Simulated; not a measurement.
# K4O5Rb2Fe2, RPBE: a self-consistent calculation at fixed positions

Program: an electronic-structure code (development build), plane waves with its own PAW datasets. The cell is a known structure type with other elements put in, at an estimated volume. It was generated, and needn't be a real material.

## Input

Lengths are in Å, energies in eV and positions fractional. Keys for the starting density, mixing and convergence are left out.

```yaml
crystal:
  lattice:
    - [3.504129, 5.639596, 0.0]
    - [3.504129, -5.639596, 0.0]
    - [0.212903, 0.0, -6.928703]
  atoms:
    - { symbol: K, position: [0.7781, 0.2219, 0.0] }
    - { symbol: K, position: [0.2219, 0.7781, 0.0] }
    - { symbol: O, position: [0.5715, 0.8597, 0.7742] }
    - { symbol: O, position: [0.1403, 0.4285, 0.2258] }
    - { symbol: O, position: [0.4285, 0.1403, 0.2258] }
    - { symbol: O, position: [0.8597, 0.5715, 0.7742] }
    - { symbol: Rb, position: [0.3285, 0.3285, 0.8064] }
    - { symbol: Rb, position: [0.6715, 0.6715, 0.1936] }
    - { symbol: Fe, position: [0.1931, 0.1931, 0.3183] }
    - { symbol: Fe, position: [0.8069, 0.8069, 0.6817] }
    - { symbol: O, position: [0.0, 0.0, 0.5] }
    - { symbol: K, position: [0.2455, 0.7545, 0.5] }
    - { symbol: K, position: [0.7545, 0.2455, 0.5] }
kpoints:
  mp_grid: { grid: [3, 3, 3], shift: [0.0, 0.0, 0.5] }
magnetization:
  spin_polarized: false
scf:
  occupations: { method: fermi_dirac, width: 0.0168 }
  lower_state_search: "off"
hamiltonian:
  pseudopotentials: { kind: paw }
  xc: rpbe
basis:
  ecutwfc: 420
```

## Result

- Free energy: -24533.2540 eV per cell, -1887.1734 eV per atom (its zero depends on the PAW datasets)
- Energy extrapolated to zero smearing: -24533.2278 eV per cell
- Valence electrons: 116
- k-points at the start of the run: 10
- Spin: not polarised

Electrons near each atom are the smooth valence density's integral over a sphere (radii in Å: K 1.40, O 0.95, Rb 1.40, Fe 1.40). The spheres may overlap, only waves up to 11 Å⁻¹ are summed, and the values aren't ionic charges.

| Atom | Electrons |
|---|---|
| K 1 | 7.91 |
| K 2 | 7.91 |
| O 3 | 5.59 |
| O 4 | 5.59 |
| O 5 | 5.59 |
| O 6 | 5.59 |
| Rb 7 | 7.48 |
| Rb 8 | 7.48 |
| Fe 9 | 16.41 |
| Fe 10 | 16.41 |
| O 11 | 5.65 |
| K 12 | 7.88 |
| K 13 | 7.88 |

Long-wave Fourier components of the smooth valence density, as its integral over the cell times exp(-iG·r), in electrons:

| h k l | d, Å | Re | Im |
|---|---|---|---|
| 0 0 1 | 6.929 | -9.40 | 0.00 |
| 0 1 0 | 5.951 | 9.14 | 0.00 |
| 1 0 0 | 5.951 | 9.14 | 0.00 |
| 1 -1 0 | 5.640 | 14.3 | 0.00 |
| 0 1 1 | 4.574 | -35.9 | 0.00 |
| 1 0 1 | 4.574 | -35.9 | 0.00 |
| 0 1 -1 | 4.457 | 16.5 | 0.00 |
| 1 0 -1 | 4.457 | 16.5 | 0.00 |
| 1 -1 1 | 4.374 | -12.4 | 0.00 |
| 1 -1 -1 | 4.374 | -12.4 | 0.00 |
| 1 1 0 | 3.502 | -14.2 | 0.00 |
| 0 0 2 | 3.464 | -14.5 | 0.00 |
| 1 -2 0 | 3.313 | 6.07 | 0.00 |
| 2 -1 0 | 3.313 | 6.07 | 0.00 |

This state isn't known to be the ground state.
